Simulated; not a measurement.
# Se4Yb2Tl2, r2SCAN +U: a self-consistent calculation at fixed positions

Program: an electronic-structure code (development build), plane waves with its own PAW datasets. The cell is a known structure type with other elements put in, then strained and with its atoms displaced. It was generated, and needn't be a real material.

## Input

Lengths are in Å, energies in eV and positions fractional. Keys for the starting density, mixing and convergence are left out.

```yaml
crystal:
  lattice:
    - [-3.926905, 3.914622, 3.380053]
    - [3.943611, -3.935351, 3.424036]
    - [3.924083, 3.932529, -3.404408]
  atoms:
    - { symbol: Se, position: [0.66724, 0.17159, 0.870754] }
    - { symbol: Se, position: [0.18977, 0.32682, 0.505394] }
    - { symbol: Se, position: [0.322418, 0.810377, 0.150731] }
    - { symbol: Se, position: [0.839016, 0.656195, 0.496909] }
    - { symbol: Yb, position: [0.261285, 0.271952, 0.004145] }
    - { symbol: Yb, position: [0.751259, 0.734784, 0.000159] }
    - { symbol: Tl, position: [0.743028, 0.260282, 0.490988] }
    - { symbol: Tl, position: [0.251085, 0.748056, 0.493796] }
kpoints:
  mp_grid: { grid: [4, 4, 3], shift: [0.0, 0.5, 0.0] }
magnetization:
  spin_polarized: false
scf:
  occupations: { method: cold, width: 0.0787 }
hamiltonian:
  pseudopotentials: { kind: paw }
  xc: r2scan
  hubbard:
    projectors: all-electron-ortho-atomic
    sites: [{ species: Yb, l: f, u_eff: 6.65 }]
basis:
  ecutwfc: 500
```

## Result

- Free energy: -72445.6336 eV per cell, -9055.7042 eV per atom (its zero depends on the PAW datasets)
- Energy extrapolated to zero smearing: -72445.6353 eV per cell
- Valence electrons: 138
- k-points at the start of the run: 24
- Spin: not polarised

Electrons near each atom are the smooth valence density's integral over a sphere (radii in Å: Se 1.40, Yb 1.40, Tl 1.40). The spheres may overlap, only waves up to 11 Å⁻¹ are summed, and the values aren't ionic charges.

| Atom | Electrons |
|---|---|
| Se 1 | 15.05 |
| Se 2 | 15.08 |
| Se 3 | 15.14 |
| Se 4 | 15.30 |
| Yb 5 | 21.99 |
| Yb 6 | 21.97 |
| Tl 7 | 11.58 |
| Tl 8 | 11.56 |

Eigenvalues of the Hubbard occupation matrices (for one spin):

- Yb 5 4f: 1.00 1.00 1.00 1.00 1.00 1.00 1.00
- Yb 6 4f: 1.00 1.00 1.00 1.00 1.00 1.00 1.00

Long-wave Fourier components of the smooth valence density, as its integral over the cell times exp(-iG·r), in electrons:

| h k l | d, Å | Re | Im |
|---|---|---|---|
| 1 -1 0 | 5.558 | 7.42 | -3.15 |
| 0 0 1 | 5.554 | 10.5 | -2.55 |
| 0 1 0 | 5.159 | -8.02 | -0.05 |
| 0 1 -1 | 5.156 | -1.68 | -0.66 |
| 1 0 -1 | 5.134 | -3.05 | 2.17 |
| 1 0 0 | 5.125 | -2.34 | -1.49 |
| 1 -1 -1 | 3.934 | 24.8 | 0.79 |
| 1 -1 1 | 3.924 | 25.7 | 3.84 |
| 1 1 -1 | 3.402 | -3.67 | 5.47 |
| 1 -2 0 | 3.134 | -35.8 | 5.14 |
| 1 -2 1 | 3.131 | 24.5 | -6.23 |
| 0 1 1 | 3.126 | 29.7 | 0.48 |
| 0 1 -2 | 3.124 | -35.6 | -4.79 |
| 1 0 -2 | 3.121 | 31.9 | 2.78 |

This state isn't known to be the ground state.
